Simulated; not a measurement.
# SiIr, a composed functional: a self-consistent calculation at fixed positions

Program: an electronic-structure code (development build), plane waves with its own PAW datasets. The cell is a known structure type with other elements put in, at an estimated volume. It was generated, and needn't be a real material.

## Input

Lengths are in Å, energies in eV and positions fractional. Keys for the starting density, mixing and convergence are left out.

```yaml
crystal:
  lattice:
    - [2.91710924, 0.0, 0.0]
    - [0.0, 2.91710924, 0.0]
    - [0.0, 0.0, 2.91710924]
  atoms:
    - { symbol: Si, position: [0.0, 0.0, 0.0] }
    - { symbol: Ir, position: [0.5, 0.5, 0.5] }
kpoints:
  mp_grid: { grid: [6, 6, 6], shift: [0.5, 0.5, 0.5] }
magnetization:
  spin_polarized: false
scf:
  occupations: { method: fermi_dirac, width: 0.0203 }
  lower_state_search: "off"
hamiltonian:
  pseudopotentials: { kind: paw }
  xc:
    exchange: { pbe: { weight: 1.0, kappa: 0.953, mu: 0.2288 } }
    correlation: lyp
basis:
  ecutwfc: 420
```

## Result

- Free energy: -12578.6087 eV per cell, -6289.3043 eV per atom (its zero depends on the PAW datasets)
- Energy extrapolated to zero smearing: -12578.6066 eV per cell
- Valence electrons: 21
- k-points at the start of the run: 10
- Spin: not polarised

Electrons near each atom are the smooth valence density's integral over a sphere (radii in Å: Si 1.40, Ir 1.40). The spheres may overlap, only waves up to 11 Å⁻¹ are summed, and the values aren't ionic charges.

| Atom | Electrons |
|---|---|
| Si 1 | 4.12 |
| Ir 2 | 16.47 |

Long-wave Fourier components of the smooth valence density, as the integral over the cell of the density times exp(-iG·r), in electrons:

| h k l | d, Å | Re | Im |
|---|---|---|---|
| 0 0 1 | 2.917 | -8.70 | 0.00 |
| 0 1 0 | 2.917 | -8.70 | 0.00 |
| 1 0 0 | 2.917 | -8.70 | 0.00 |
| 0 1 1 | 2.063 | 6.10 | 0.00 |
| 0 1 -1 | 2.063 | 6.10 | 0.00 |
| 1 0 1 | 2.063 | 6.10 | 0.00 |
| 1 0 -1 | 2.063 | 6.10 | 0.00 |
| 1 1 0 | 2.063 | 6.10 | 0.00 |
| 1 -1 0 | 2.063 | 6.10 | 0.00 |
| 1 1 1 | 1.684 | -4.08 | 0.00 |
| 1 1 -1 | 1.684 | -4.08 | 0.00 |
| 1 -1 1 | 1.684 | -4.08 | 0.00 |
| 1 -1 -1 | 1.684 | -4.08 | 0.00 |
| 0 0 2 | 1.459 | 2.39 | 0.00 |

This state isn't known to be the ground state.
